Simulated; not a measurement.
# N2F6H6Ga2, PBE: a self-consistent calculation at fixed positions

Program: an electronic-structure code (development build), plane waves with its own PAW datasets. The cell is a slab in vacuum. It was generated, and needn't be a real material.

## Input

Lengths are in Å, energies in eV and positions fractional. Keys for the starting density, mixing and convergence are left out.

```yaml
crystal:
  lattice:
    - [5.541194, 0.0, 0.0]
    - [-3.108516, 4.774781, 0.0]
    - [0.0, 0.0, 21.50737562]
  atoms:
    - { symbol: "N", position: [0.320103, 0.098634, 0.60478674] }
    - { symbol: "N", position: [0.836077, 0.155938, 0.47096264] }
    - { symbol: F, position: [0.94768, 0.354317, 0.59258198] }
    - { symbol: F, position: [0.456195, 0.389812, 0.48067489] }
    - { symbol: F, position: [0.390246, 0.761892, 0.53596601] }
    - { symbol: F, position: [0.89413, 0.765587, 0.53822732] }
    - { symbol: H, position: [0.526688, 0.198781, 0.5908704] }
    - { symbol: H, position: [0.707818, 0.233264, 0.48050855] }
    - { symbol: H, position: [0.029366, 0.235456, 0.4823349] }
    - { symbol: H, position: [0.211506, 0.201403, 0.59111907] }
    - { symbol: Ga, position: [0.133981, 0.740717, 0.59549366] }
    - { symbol: Ga, position: [0.643865, 0.771948, 0.47106327] }
    - { symbol: H, position: [0.357921, 0.235659, 0.39521326] }
    - { symbol: H, position: [0.866546, 0.226773, 0.42848257] }
    - { symbol: F, position: [0.372715, 0.750396, 0.41390589] }
    - { symbol: F, position: [0.879368, 0.759431, 0.41394497] }
kpoints:
  mp_grid: { grid: [4, 4, 1], shift: [0.5, 0.5, 0.0] }
magnetization:
  spin_polarized: false
scf:
  occupations: { method: fermi_dirac, width: 0.0302 }
  lower_state_search: "off"
hamiltonian:
  pseudopotentials: { kind: paw }
  xc: pbe
efield:
  axis: 3
  dipole_correction: true
basis:
  ecutwfc: 420
```

## Result

- Free energy: -13278.1462 eV per cell, -829.8841 eV per atom (its zero depends on the PAW datasets)
- Energy extrapolated to zero smearing: -13278.1431 eV per cell
- Valence electrons: 84
- k-points at the start of the run: 8
- Spin: not polarised

Electrons near each atom are the smooth valence density's integral over a sphere (radii in Å: N 1.02, F 0.96, H 0.66, Ga 1.40). The spheres may overlap, only waves up to 11 Å⁻¹ are summed, and the values aren't ionic charges.

| Atom | Electrons |
|---|---|
| N 1 | 5.33 |
| N 2 | 5.71 |
| F 3 | 6.68 |
| F 4 | 6.66 |
| F 5 | 6.77 |
| F 6 | 6.75 |
| H 7 | 0.97 |
| H 8 | 0.89 |
| H 9 | 1.11 |
| H 10 | 0.82 |
| Ga 11 | 13.25 |
| Ga 12 | 13.54 |
| H 13 | 0.29 |
| H 14 | 1.04 |
| F 15 | 6.66 |
| F 16 | 6.67 |

Long-wave Fourier components of the smooth valence density, as its integral over the cell times exp(-iG·r), in electrons:

| h k l | d, Å | Re | Im |
|---|---|---|---|
| 0 0 1 | 21.507 | -75.6 | 5.85 |
| 0 0 2 | 10.754 | 53.6 | -8.43 |
| 0 0 3 | 7.169 | -25.6 | 6.20 |
| 0 0 4 | 5.377 | 0.85 | -0.02 |
| 1 -1 0 | 4.937 | -1.65 | 1.72 |
| 1 -1 1 | 4.812 | 6.61 | -11.8 |
| 1 -1 -1 | 4.812 | -7.15 | 5.43 |
| 0 1 0 | 4.775 | 0.49 | 27.5 |
| 0 1 1 | 4.661 | 2.79 | -25.2 |
| 0 1 -1 | 4.661 | -3.20 | -25.0 |
| 1 0 0 | 4.644 | 1.13 | 0.18 |
| 1 0 1 | 4.539 | 8.43 | 5.23 |
| 1 0 -1 | 4.539 | -7.44 | -9.27 |
| 1 -1 2 | 4.487 | -6.26 | 21.3 |

This state isn't known to be the ground state.
